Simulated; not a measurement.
# Ti2Ge2Dy2, a composed functional: a self-consistent calculation at fixed positions

Program: an electronic-structure code (development build), plane waves with its own PAW datasets. The cell is disordered. It was generated, and needn't be a real material.

## Input

Lengths are in Å, energies in eV and positions fractional. Keys for the starting density, mixing and convergence are left out.

```yaml
crystal:
  lattice:
    - [4.580257, -1.592749, 0.357697]
    - [-0.058716, 4.615846, 0.762472]
    - [-0.374382, -0.620758, 5.743684]
  atoms:
    - { symbol: Ti, position: [0.695792, 0.353354, 0.394411] }
    - { symbol: Ti, position: [0.517006, 0.316905, 0.929732] }
    - { symbol: Ge, position: [0.540738, 0.815353, 0.114977] }
    - { symbol: Ge, position: [0.712651, 0.958199, 0.710659] }
    - { symbol: Dy, position: [0.129553, 0.65439, 0.77965] }
    - { symbol: Dy, position: [0.081023, 0.988945, 0.306242] }
kpoints:
  mp_grid: { grid: [4, 4, 3], shift: [0.5, 0.0, 0.0] }
magnetization:
  spin_polarized: false
scf:
  occupations: { method: fermi_dirac }
  lower_state_search: "off"
hamiltonian:
  pseudopotentials: { kind: paw }
  xc:
    exchange: { pbe: { weight: 1.0, kappa: 0.633, mu: 0.19 } }
    correlation: { pbe: { weight: 1.0, beta: 0.0715 } }
basis:
  ecutwfc: 420
```

## Result

- Free energy: -34648.7985 eV per cell, -5774.7998 eV per atom (its zero depends on the PAW datasets)
- Energy extrapolated to zero smearing: -34648.0891 eV per cell
- Valence electrons: 92
- k-points at the start of the run: 24
- Spin: not polarised

Electrons near each atom are the smooth valence density's integral over a sphere (radii in Å: Ti 1.40, Ge 1.40, Dy 1.40). The spheres may overlap, only waves up to 11 Å⁻¹ are summed, and the values aren't ionic charges.

| Atom | Electrons |
|---|---|
| Ti 1 | 10.82 |
| Ti 2 | 11.05 |
| Ge 3 | 13.28 |
| Ge 4 | 13.29 |
| Dy 5 | 18.09 |
| Dy 6 | 18.11 |

Long-wave Fourier components of the smooth valence density, as its integral over the cell times exp(-iG·r), in electrons:

| h k l | d, Å | Re | Im |
|---|---|---|---|
| 0 0 1 | 5.766 | 4.74 | 2.66 |
| 1 0 0 | 4.591 | -1.71 | 4.88 |
| 0 1 0 | 4.415 | 13.2 | 11.8 |
| 1 -1 0 | 3.877 | -5.75 | -4.03 |
| 1 0 1 | 3.719 | -15.4 | -5.01 |
| 0 1 1 | 3.642 | -12.6 | -5.61 |
| 1 0 -1 | 3.476 | -14.4 | -5.90 |
| 0 1 -1 | 3.383 | 2.66 | 18.6 |
| 1 -1 -1 | 3.230 | 6.67 | 24.1 |
| 1 -1 1 | 3.205 | -10.9 | -12.9 |
| 0 0 2 | 2.883 | -21.8 | 10.7 |
| 1 1 0 | 2.763 | 13.1 | 11.3 |
| 1 1 1 | 2.583 | -38.8 | -6.98 |
| 1 0 2 | 2.522 | -11.7 | 17.7 |

This state isn't known to be the ground state.
